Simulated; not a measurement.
# KF3CoS2O4, PBE +U: a self-consistent calculation at fixed positions

Program: an electronic-structure code (development build), plane waves with its own PAW datasets. The cell is a stack of two films. It was generated, and needn't be a real material.

## Input

Lengths are in Å, energies in eV and positions fractional. Keys for the starting density, mixing and convergence are left out.

```yaml
crystal:
  lattice:
    - [4.283018, -0.056452, 0.001895]
    - [0.129031, -4.226518, 0.023243]
    - [0.005077, -0.06222, 11.57811]
  atoms:
    - { symbol: K, position: [0.942758, 0.076728, 0.259312] }
    - { symbol: F, position: [0.907669, 0.587511, 0.073137] }
    - { symbol: F, position: [0.451585, 0.573199, 0.266671] }
    - { symbol: F, position: [0.427948, 0.037238, 0.092846] }
    - { symbol: Co, position: [0.447561, 0.545877, 0.073297] }
    - { symbol: S, position: [0.846778, 0.598944, 0.53398] }
    - { symbol: S, position: [0.361559, 0.101669, 0.822335] }
    - { symbol: O, position: [0.146612, 0.542351, 0.46295] }
    - { symbol: O, position: [0.802858, 0.870002, 0.627593] }
    - { symbol: O, position: [0.633133, 0.083723, 0.901021] }
    - { symbol: O, position: [0.346362, 0.342604, 0.748143] }
kpoints:
  mp_grid: { grid: [4, 4, 2], shift: [0.0, 0.5, 0.0] }
magnetization:
  spin_polarized: true
scf:
  occupations: { method: fermi_dirac }
hamiltonian:
  pseudopotentials: { kind: paw }
  xc: pbe
  hubbard:
    projectors: all-electron-ortho-atomic
    sites: [{ species: Co, l: d, u_eff: 2.05 }]
basis:
  ecutwfc: 420
```

## Result

- Free energy: -13158.3386 eV per cell, -1196.2126 eV per atom (its zero depends on the PAW datasets)
- Energy extrapolated to zero smearing: -13158.3242 eV per cell
- Valence electrons: 83
- k-points at the start of the run: 16
- Spin: collinear
- Total spin moment of the cell: about 3.0 μB

Electrons near each atom are the smooth valence density's integral over a sphere (radii in Å: K 1.40, F 0.96, Co 1.39, S 1.32, O 0.95). The spheres may overlap, only waves up to 11 Å⁻¹ are summed, and the values aren't ionic charges. The spin moments are the program's own, from other spheres that don't overlap.

| Atom | Electrons | Spin moment, μB |
|---|---|---|
| K 1 | 7.81 | 0.00 |
| F 2 | 6.67 | 0.07 |
| F 3 | 6.63 | 0.06 |
| F 4 | 6.68 | 0.06 |
| Co 5 | 15.88 | 2.56 |
| S 6 | 6.63 | 0.00 |
| S 7 | 8.28 | 0.00 |
| O 8 | 5.68 | 0.00 |
| O 9 | 5.62 | 0.00 |
| O 10 | 5.81 | 0.00 |
| O 11 | 6.07 | 0.00 |

Eigenvalues of the Hubbard occupation matrices (spin up; spin down):

- Co 5 3d: 0.99 0.99 1.00 1.00 1.00; 0.05 0.09 0.12 0.98 0.99

Long-wave Fourier components of the smooth valence density, as its integral over the cell times exp(-iG·r), in electrons:

| h k l | d, Å | Re | Im |
|---|---|---|---|
| 0 0 1 | 11.578 | 17.5 | -11.3 |
| 0 0 2 | 5.789 | 4.23 | -17.6 |
| 1 0 0 | 4.279 | -15.7 | -2.92 |
| 0 1 0 | 4.224 | -12.5 | 3.84 |
| 1 0 1 | 4.014 | -23.3 | -2.47 |
| 1 0 -1 | 4.013 | -18.8 | -4.04 |
| 0 1 1 | 3.982 | 5.72 | 6.71 |
| 0 1 -1 | 3.955 | -8.32 | -13.8 |
| 0 0 3 | 3.859 | -1.68 | -12.3 |
| 1 0 2 | 3.442 | 2.92 | 8.25 |
| 1 0 -2 | 3.440 | -1.90 | -1.63 |
| 0 1 2 | 3.430 | -0.94 | 20.0 |
| 0 1 -2 | 3.395 | -22.7 | 0.67 |
| 1 1 0 | 3.074 | 1.20 | 12.6 |

This state isn't known to be the ground state.
